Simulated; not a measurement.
# Mg2Ge2O6, r2SCAN0: a self-consistent calculation at fixed positions

Program: an electronic-structure code (development build), plane waves with its own PAW datasets. The cell is strained, with displaced atoms. It was generated, and needn't be a real material.

## Input

Lengths are in Å, energies in eV and positions fractional. Keys for the starting density, mixing and convergence are left out.

```yaml
crystal:
  lattice:
    - [2.540535, 4.36718, 0.028475]
    - [-2.505333, 4.346856, 0.017642]
    - [-2.507016, 1.466877, 4.566026]
  atoms:
    - { symbol: Mg, position: [0.345302, 0.295615, 0.070509] }
    - { symbol: Mg, position: [0.64136, 0.727137, 0.915029] }
    - { symbol: Ge, position: [0.159466, 0.689154, 0.465928] }
    - { symbol: Ge, position: [0.836842, 0.310339, 0.540259] }
    - { symbol: O, position: [0.55997, 0.227103, 0.730178] }
    - { symbol: O, position: [0.204227, 0.835845, 0.724112] }
    - { symbol: O, position: [0.975001, 0.467721, 0.729858] }
    - { symbol: O, position: [0.441589, 0.780573, 0.263382] }
    - { symbol: O, position: [0.774219, 0.186964, 0.273811] }
    - { symbol: O, position: [0.06019, 0.512817, 0.267559] }
kpoints:
  mp_grid: { grid: [3, 3, 2], shift: [0, 0, 0] }
magnetization:
  spin_polarized: false
scf:
  occupations: { method: fermi_dirac }
hamiltonian:
  pseudopotentials: { kind: paw }
  xc: r2scan0
basis:
  ecutwfc: 500
```

## Result

The hybrid ran on the mesh above. Its free energy and density were then corrected to a 4×5×4 mesh, by adding the change that an r2SCAN run showed between the two meshes.

- Free energy: -15872.9343 eV per cell, -1587.2934 eV per atom (its zero depends on the PAW datasets)
- Valence electrons: 84
- k-points at the start of the run: 10
- Spin: not polarised

Electrons near each atom are the smooth valence density's integral over a sphere (radii in Å: Mg 1.40, Ge 1.40, O 0.95). The spheres may overlap, only waves up to 11 Å⁻¹ are summed, and the values aren't ionic charges.

| Atom | Electrons |
|---|---|
| Mg 1 | 9.56 |
| Mg 2 | 9.33 |
| Ge 3 | 14.26 |
| Ge 4 | 14.41 |
| O 5 | 5.88 |
| O 6 | 5.86 |
| O 7 | 5.87 |
| O 8 | 5.84 |
| O 9 | 5.83 |
| O 10 | 5.83 |

Long-wave Fourier components of the smooth valence density, as the integral over the cell of the density times exp(-iG·r), in electrons:

| h k l | d, Å | Re | Im |
|---|---|---|---|
| 0 0 1 | 4.564 | -11.6 | 0.97 |
| 1 0 0 | 4.184 | 4.64 | -1.22 |
| 0 1 1 | 4.149 | 5.11 | 0.87 |
| 1 1 0 | 4.139 | 5.16 | 0.88 |
| 1 1 1 | 3.693 | -15.6 | -0.10 |
| 1 0 -1 | 3.675 | -12.9 | -1.12 |
| 0 1 0 | 3.670 | -14.7 | -0.78 |
| 1 0 1 | 2.709 | -22.4 | -0.09 |
| 0 1 2 | 2.692 | -22.4 | 0.91 |
| 1 1 -1 | 2.678 | -23.7 | 0.28 |
| 2 1 0 | 2.526 | 19.4 | 1.72 |
| 1 -1 -1 | 2.523 | 19.7 | 0.90 |
| 1 2 1 | 2.509 | 17.9 | -0.40 |
| 1 1 2 | 2.329 | 4.55 | -0.16 |

This state isn't known to be the ground state.
